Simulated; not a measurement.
# B3Pt6Nd3, a composed functional: a self-consistent calculation at fixed positions

Program: an electronic-structure code (development build), plane waves with its own PAW datasets. The cell matches entry 1511261 of the Crystallography Open Database, at 0.971 times its volume per atom.

## Input

Lengths are in Å, energies in eV and positions fractional. Keys for the starting density, mixing and convergence are left out.

```yaml
crystal:
  lattice:
    - [5.37046245, 0.0, 0.0]
    - [-2.68523122, 4.65095196, 0.0]
    - [0.0, 0.0, 7.80183383]
  atoms:
    - { symbol: B, position: [0.5, 0.0, 0.5] }
    - { symbol: B, position: [0.5, 0.5, 0.83333] }
    - { symbol: B, position: [0.0, 0.5, 0.16667] }
    - { symbol: Pt, position: [0.1502, 0.3004, 0.0] }
    - { symbol: Pt, position: [0.8498, 0.1502, 0.33333] }
    - { symbol: Pt, position: [0.6996, 0.8498, 0.66667] }
    - { symbol: Pt, position: [0.8498, 0.6996, 0.0] }
    - { symbol: Pt, position: [0.1502, 0.8498, 0.33333] }
    - { symbol: Pt, position: [0.3004, 0.1502, 0.66667] }
    - { symbol: Nd, position: [0.5, 0.0, 0.0] }
    - { symbol: Nd, position: [0.5, 0.5, 0.33333] }
    - { symbol: Nd, position: [0.0, 0.5, 0.66667] }
kpoints:
  mp_grid: { grid: [4, 4, 3], shift: [0.0, 0.0, 0.5] }
magnetization:
  spin_polarized: false
scf:
  occupations: { method: gaussian, width: 0.2741 }
  lower_state_search: "off"
hamiltonian:
  pseudopotentials: { kind: paw }
  xc: { exchange: rpbe, correlation: none }
basis:
  ecutwfc: 420
```

## Result

- Free energy: -96646.1441 eV per cell, -8053.8453 eV per atom (its zero depends on the PAW datasets)
- Energy extrapolated to zero smearing: -96645.3614 eV per cell
- Valence electrons: 159
- k-points at the start of the run: 8
- Spin: not polarised

Electrons near each atom are the smooth valence density's integral over a sphere (radii in Å: B 1.15, Pt 1.40, Nd 1.40). The spheres may overlap, only waves up to 11 Å⁻¹ are summed, and the values aren't ionic charges.

| Atom | Electrons |
|---|---|
| B 1 | 3.32 |
| B 2 | 3.32 |
| B 3 | 3.32 |
| Pt 4 | 17.27 |
| Pt 5 | 17.27 |
| Pt 6 | 17.27 |
| Pt 7 | 17.27 |
| Pt 8 | 17.27 |
| Pt 9 | 17.27 |
| Nd 10 | 11.62 |
| Nd 11 | 11.62 |
| Nd 12 | 11.62 |

Long-wave Fourier components of the smooth valence density, as the integral over the cell of the density times exp(-iG·r), in electrons:

| h k l | d, Å | Re | Im |
|---|---|---|---|
| 1 0 0 | 4.651 | 12.8 | 0.00 |
| 0 1 0 | 4.651 | 12.8 | 0.00 |
| 1 -1 0 | 4.651 | 12.8 | 0.00 |
| 1 0 1 | 3.995 | 5.20 | -9.01 |
| 1 0 -1 | 3.995 | 5.20 | 9.01 |
| 0 1 1 | 3.995 | -10.4 | 0.00 |
| 0 1 -1 | 3.995 | -10.4 | 0.00 |
| 1 -1 1 | 3.995 | 5.20 | 9.01 |
| 1 -1 -1 | 3.995 | 5.20 | -9.01 |
| 0 1 2 | 2.989 | -3.71 | 0.00 |
| 0 1 -2 | 2.989 | -3.71 | 0.00 |
| 1 0 2 | 2.989 | 1.85 | 3.21 |
| 1 0 -2 | 2.989 | 1.85 | -3.21 |
| 1 -1 2 | 2.989 | 1.85 | -3.21 |

This state isn't known to be the ground state. Spin polarisation was switched off, and a magnetic state may lie much lower.
